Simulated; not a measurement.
# Mo4As8, PBEsol: a self-consistent calculation at fixed positions

Program: an electronic-structure code (development build), plane waves with its own PAW datasets. The cell is a slab in vacuum. It was generated, and needn't be a real material.

## Input

Lengths are in Å, energies in eV and positions fractional. Keys for the starting density, mixing and convergence are left out.

```yaml
crystal:
  lattice:
    - [6.75449, 0.0, 0.0]
    - [-0.921762, -4.785669, 0.0]
    - [0.0, 0.0, 15.540088]
  atoms:
    - { symbol: Mo, position: [0.775069, 0.233833, 0.157925] }
    - { symbol: Mo, position: [0.860881, 0.035522, 0.348133] }
    - { symbol: Mo, position: [0.316587, 0.581279, 0.026952] }
    - { symbol: Mo, position: [0.40423, 0.396574, 0.216231] }
    - { symbol: As, position: [0.989264, 0.222453, 0.029289] }
    - { symbol: As, position: [0.074477, 0.032926, 0.221264] }
    - { symbol: As, position: [0.105024, 0.582691, 0.164296] }
    - { symbol: As, position: [0.208412, 0.384811, 0.351986] }
    - { symbol: As, position: [0.666466, 0.697527, 0.109305] }
    - { symbol: As, position: [0.756024, 0.500967, 0.298419] }
    - { symbol: As, position: [0.413591, 0.111873, 0.073608] }
    - { symbol: As, position: [0.521868, 0.922028, 0.26237] }
kpoints:
  mp_grid: { grid: [3, 4, 1], shift: [0.5, 0.5, 0.0] }
magnetization:
  spin_polarized: false
scf:
  occupations: { method: fermi_dirac, width: 0.0363 }
  lower_state_search: "off"
hamiltonian:
  pseudopotentials: { kind: paw }
  xc: pbesol
basis:
  ecutwfc: 420
```

## Result

- Free energy: -58089.4780 eV per cell, -4840.7898 eV per atom (its zero depends on the PAW datasets)
- Energy extrapolated to zero smearing: -58089.4537 eV per cell
- Valence electrons: 176
- k-points at the start of the run: 6
- Spin: not polarised

Electrons near each atom are the smooth valence density's integral over a sphere (radii in Å: Mo 1.40, As 1.40). The spheres may overlap, only waves up to 11 Å⁻¹ are summed, and the values aren't ionic charges.

| Atom | Electrons |
|---|---|
| Mo 1 | 12.94 |
| Mo 2 | 12.61 |
| Mo 3 | 12.58 |
| Mo 4 | 12.94 |
| As 5 | 14.02 |
| As 6 | 14.38 |
| As 7 | 14.38 |
| As 8 | 13.97 |
| As 9 | 14.15 |
| As 10 | 14.18 |
| As 11 | 14.14 |
| As 12 | 14.18 |

Long-wave Fourier components of the smooth valence density, as its integral over the cell times exp(-iG·r), in electrons:

| h k l | d, Å | Re | Im |
|---|---|---|---|
| 0 0 1 | 15.540 | 50.8 | -124 |
| 0 0 2 | 7.770 | -33.7 | -32.7 |
| 1 0 0 | 6.633 | 3.30 | -3.16 |
| 1 0 1 | 6.100 | -1.57 | -10.0 |
| 1 0 -1 | 6.100 | -10.5 | -7.57 |
| 0 0 3 | 5.180 | 16.0 | -5.76 |
| 1 0 2 | 5.045 | -1.95 | -2.28 |
| 1 0 -2 | 5.045 | 3.59 | -21.3 |
| 0 1 0 | 4.786 | -8.35 | -22.0 |
| 0 1 1 | 4.574 | -16.1 | 0.46 |
| 0 1 -1 | 4.574 | 8.87 | -7.91 |
| 1 -1 0 | 4.284 | 8.20 | 28.5 |
| 1 -1 1 | 4.130 | 5.80 | -0.37 |
| 1 -1 -1 | 4.130 | -17.9 | 12.9 |

This state isn't known to be the ground state.
